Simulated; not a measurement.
# Eu2Sb2Mn2F2, a composed functional: a self-consistent calculation at fixed positions

Program: an electronic-structure code (development build), plane waves with its own PAW datasets. The cell is a known structure type with other elements put in, at an estimated volume. It was generated, and needn't be a real material.

## Input

Lengths are in Å, energies in eV and positions fractional. Keys for the starting density, mixing and convergence are left out.

```yaml
crystal:
  lattice:
    - [4.308115, 0.0, 0.0]
    - [0.0, 4.308115, 0.0]
    - [0.0, 0.0, 9.493309]
  atoms:
    - { symbol: Eu, position: [0.5, 0.0, 0.34531] }
    - { symbol: Eu, position: [0.0, 0.5, 0.65469] }
    - { symbol: Sb, position: [0.0, 0.5, 0.1684] }
    - { symbol: Sb, position: [0.5, 0.0, 0.8316] }
    - { symbol: Mn, position: [0.0, 0.0, 0.0] }
    - { symbol: Mn, position: [0.5, 0.5, 0.0] }
    - { symbol: F, position: [0.5, 0.5, 0.5] }
    - { symbol: F, position: [0.0, 0.0, 0.5] }
kpoints:
  mp_grid: { grid: [4, 4, 2], shift: [0.5, 0.5, 0.0] }
magnetization:
  spin_polarized: false
scf:
  occupations: { method: fermi_dirac, width: 0.0337 }
  lower_state_search: "off"
hamiltonian:
  pseudopotentials: { kind: paw }
  xc: { exchange: { rpw86: 0.17, slater: 0.83 }, correlation: lda }
basis:
  ecutwfc: 420
```

## Result

- Free energy: -39312.9554 eV per cell, -4914.1194 eV per atom (its zero depends on the PAW datasets)
- Energy extrapolated to zero smearing: -39312.6926 eV per cell
- Valence electrons: 108
- k-points at the start of the run: 6
- Spin: not polarised

Electrons near each atom are the smooth valence density's integral over a sphere (radii in Å: Eu 1.40, Sb 1.40, Mn 1.40, F 0.96). The spheres may overlap, only waves up to 11 Å⁻¹ are summed, and the values aren't ionic charges.

| Atom | Electrons |
|---|---|
| Eu 1 | 14.64 |
| Eu 2 | 14.64 |
| Sb 3 | 13.27 |
| Sb 4 | 13.27 |
| Mn 5 | 14.32 |
| Mn 6 | 14.32 |
| F 7 | 6.66 |
| F 8 | 6.66 |

Long-wave Fourier components of the smooth valence density, as its integral over the cell times exp(-iG·r), in electrons:

| h k l | d, Å | Re | Im |
|---|---|---|---|
| 0 0 1 | 9.493 | 11.3 | 0.00 |
| 0 0 2 | 4.747 | 16.4 | 0.00 |
| 0 1 1 | 3.923 | 0.00 | -0.62 |
| 0 1 -1 | 3.923 | 0.00 | 0.62 |
| 1 0 1 | 3.923 | 0.00 | 0.62 |
| 1 0 -1 | 3.923 | 0.00 | -0.62 |
| 0 1 2 | 3.190 | 0.00 | 34.8 |
| 0 1 -2 | 3.190 | 0.00 | -34.8 |
| 1 0 2 | 3.190 | 0.00 | -34.8 |
| 1 0 -2 | 3.190 | 0.00 | 34.8 |
| 0 0 3 | 3.164 | 11.3 | 0.00 |
| 1 1 0 | 3.046 | -5.59 | 0.00 |
| 1 -1 0 | 3.046 | -5.59 | 0.00 |
| 1 1 1 | 2.901 | 11.7 | 0.00 |

This state isn't known to be the ground state.
